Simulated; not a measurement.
# Si6Ag4Li6, a composed functional: a self-consistent calculation at fixed positions

Program: an electronic-structure code (development build), plane waves with its own PAW datasets. The cell is strained, with displaced atoms. It was generated, and needn't be a real material.

## Input

Lengths are in Å, energies in eV and positions fractional. Keys for the starting density, mixing and convergence are left out.

```yaml
crystal:
  lattice:
    - [6.075139, -0.000792, 0.000281]
    - [-0.000792, 6.076181, -0.001688]
    - [0.000286, -0.001718, 6.186578]
  atoms:
    - { symbol: Si, position: [0.252349, 0.238958, 0.265985] }
    - { symbol: Si, position: [0.241486, 0.232575, 0.759325] }
    - { symbol: Si, position: [0.748214, 0.740072, 0.767005] }
    - { symbol: Si, position: [0.748571, 0.761246, 0.241059] }
    - { symbol: Ag, position: [0.989716, 0.005449, 0.994862] }
    - { symbol: Ag, position: [0.518182, 0.99722, 0.49842] }
    - { symbol: Ag, position: [0.518325, 0.507988, 0.993612] }
    - { symbol: Ag, position: [0.99344, 0.515528, 0.505026] }
    - { symbol: Li, position: [0.99025, 0.006226, 0.499274] }
    - { symbol: Li, position: [0.492923, 0.999452, 0.998657] }
    - { symbol: Li, position: [0.49825, 0.494561, 0.504554] }
    - { symbol: Li, position: [0.005724, 0.495768, 0.016796] }
    - { symbol: Si, position: [0.248375, 0.763245, 0.258887] }
    - { symbol: Si, position: [0.75632, 0.239615, 0.750071] }
    - { symbol: Li, position: [0.745839, 0.253535, 0.267067] }
    - { symbol: Li, position: [0.248751, 0.762064, 0.743257] }
kpoints:
  mp_grid: { grid: [3, 3, 3], shift: [0.0, 0.0, 0.5] }
magnetization:
  spin_polarized: false
scf:
  occupations: { method: fermi_dirac }
  lower_state_search: "off"
hamiltonian:
  pseudopotentials: { kind: paw }
  xc: { exchange: b88, correlation: pbe }
basis:
  ecutwfc: 420
```

## Result

- Free energy: -35497.1310 eV per cell, -2218.5707 eV per atom (its zero depends on the PAW datasets)
- Energy extrapolated to zero smearing: -35497.0702 eV per cell
- Valence electrons: 118
- k-points at the start of the run: 14
- Spin: not polarised

Electrons near each atom are the smooth valence density's integral over a sphere (radii in Å: Si 1.40, Ag 1.40, Li 1.40). The spheres may overlap, only waves up to 11 Å⁻¹ are summed, and the values aren't ionic charges.

| Atom | Electrons |
|---|---|
| Si 1 | 3.21 |
| Si 2 | 3.24 |
| Si 3 | 3.37 |
| Si 4 | 3.33 |
| Ag 5 | 18.37 |
| Ag 6 | 18.34 |
| Ag 7 | 18.29 |
| Ag 8 | 18.27 |
| Li 9 | 3.06 |
| Li 10 | 3.04 |
| Li 11 | 2.92 |
| Li 12 | 2.95 |
| Si 13 | 3.23 |
| Si 14 | 3.32 |
| Li 15 | 2.91 |
| Li 16 | 2.87 |

Long-wave Fourier components of the smooth valence density, as its integral over the cell times exp(-iG·r), in electrons:

| h k l | d, Å | Re | Im |
|---|---|---|---|
| 0 0 1 | 6.187 | -0.23 | 1.44 |
| 0 1 0 | 6.076 | 1.21 | 1.97 |
| 1 0 0 | 6.075 | 0.33 | 5.61 |
| 0 1 -1 | 4.336 | 0.13 | -0.35 |
| 1 0 1 | 4.335 | 0.00 | 0.96 |
| 1 0 -1 | 4.334 | -0.09 | 0.02 |
| 0 1 1 | 4.334 | -0.29 | -1.53 |
| 1 -1 0 | 4.297 | 0.02 | 0.12 |
| 1 1 0 | 4.296 | 0.04 | -0.38 |
| 1 -1 1 | 3.530 | 48.1 | 1.45 |
| 1 1 -1 | 3.529 | 46.5 | -5.23 |
| 1 -1 -1 | 3.528 | 48.0 | -0.48 |
| 1 1 1 | 3.528 | 47.4 | -3.26 |
| 0 0 2 | 3.093 | 48.3 | 1.73 |

This state isn't known to be the ground state.
